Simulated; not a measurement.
# BaOsO3, HSE06 with spin-orbit coupling: a self-consistent calculation at fixed positions

Program: an electronic-structure code (development build), plane waves with its own PAW datasets. The cell is a known structure type with other elements put in, at an estimated volume. It was generated, and needn't be a real material.

## Input

Lengths are in Å, energies in eV and positions fractional. Keys for the starting density, mixing and convergence are left out.

```yaml
crystal:
  lattice:
    - [4.091567, 0.0, 0.0]
    - [0.0, 4.091567, 0.0]
    - [0.0, 0.0, 4.091567]
  atoms:
    - { symbol: Ba, position: [0.5, 0.5, 0.5] }
    - { symbol: Os, position: [0.0, 0.0, 0.0] }
    - { symbol: O, position: [0.0, 0.5, 0.0] }
    - { symbol: O, position: [0.5, 0.0, 0.0] }
    - { symbol: O, position: [0.0, 0.0, 0.5] }
kpoints:
  mp_grid: { grid: [3, 3, 3], shift: [0, 0, 0] }
magnetization:
  noncollinear: true
  spin_orbit: true
scf:
  occupations: { method: methfessel_paxton, width: 0.1383 }
hamiltonian:
  pseudopotentials: { kind: paw_fr }
  xc: hse06
basis:
  ecutwfc: 420
```

## Result

The hybrid ran on the mesh above. Its free energy and density were then corrected to a 5×5×5 mesh, by adding the change that a PBE run showed between the two meshes.

- Free energy: -19049.9172 eV per cell, -3809.9834 eV per atom (its zero depends on the PAW datasets)
- Valence electrons: 44
- k-points at the start of the run: 4
- Spin: spinor wavefunctions, with every site's spin moment under 0.01 μB

Electrons near each atom are the smooth valence density's integral over a sphere (radii in Å: Ba 1.40, Os 1.40, O 0.95). The spheres may overlap, only waves up to 11 Å⁻¹ are summed, and the values aren't ionic charges.

| Atom | Electrons |
|---|---|
| Ba 1 | 7.38 |
| Os 2 | 14.97 |
| O 3 | 5.73 |
| O 4 | 5.73 |
| O 5 | 5.73 |

Long-wave Fourier components of the smooth valence density, as its integral over the cell times exp(-iG·r), in electrons:

| h k l | d, Å | Re | Im |
|---|---|---|---|
| 0 0 1 | 4.092 | 11.2 | 0.00 |
| 0 1 0 | 4.092 | 11.2 | 0.00 |
| 1 0 0 | 4.092 | 11.2 | 0.00 |
| 0 1 1 | 2.893 | 7.33 | 0.00 |
| 0 1 -1 | 2.893 | 7.33 | 0.00 |
| 1 0 1 | 2.893 | 7.33 | 0.00 |
| 1 0 -1 | 2.893 | 7.33 | 0.00 |
| 1 1 0 | 2.893 | 7.33 | 0.00 |
| 1 -1 0 | 2.893 | 7.33 | 0.00 |
| 1 1 1 | 2.362 | -6.30 | 0.00 |
| 1 1 -1 | 2.362 | -6.30 | 0.00 |
| 1 -1 1 | 2.362 | -6.30 | 0.00 |
| 1 -1 -1 | 2.362 | -6.30 | 0.00 |
| 0 0 2 | 2.046 | 15.7 | 0.00 |

This state isn't known to be the ground state.
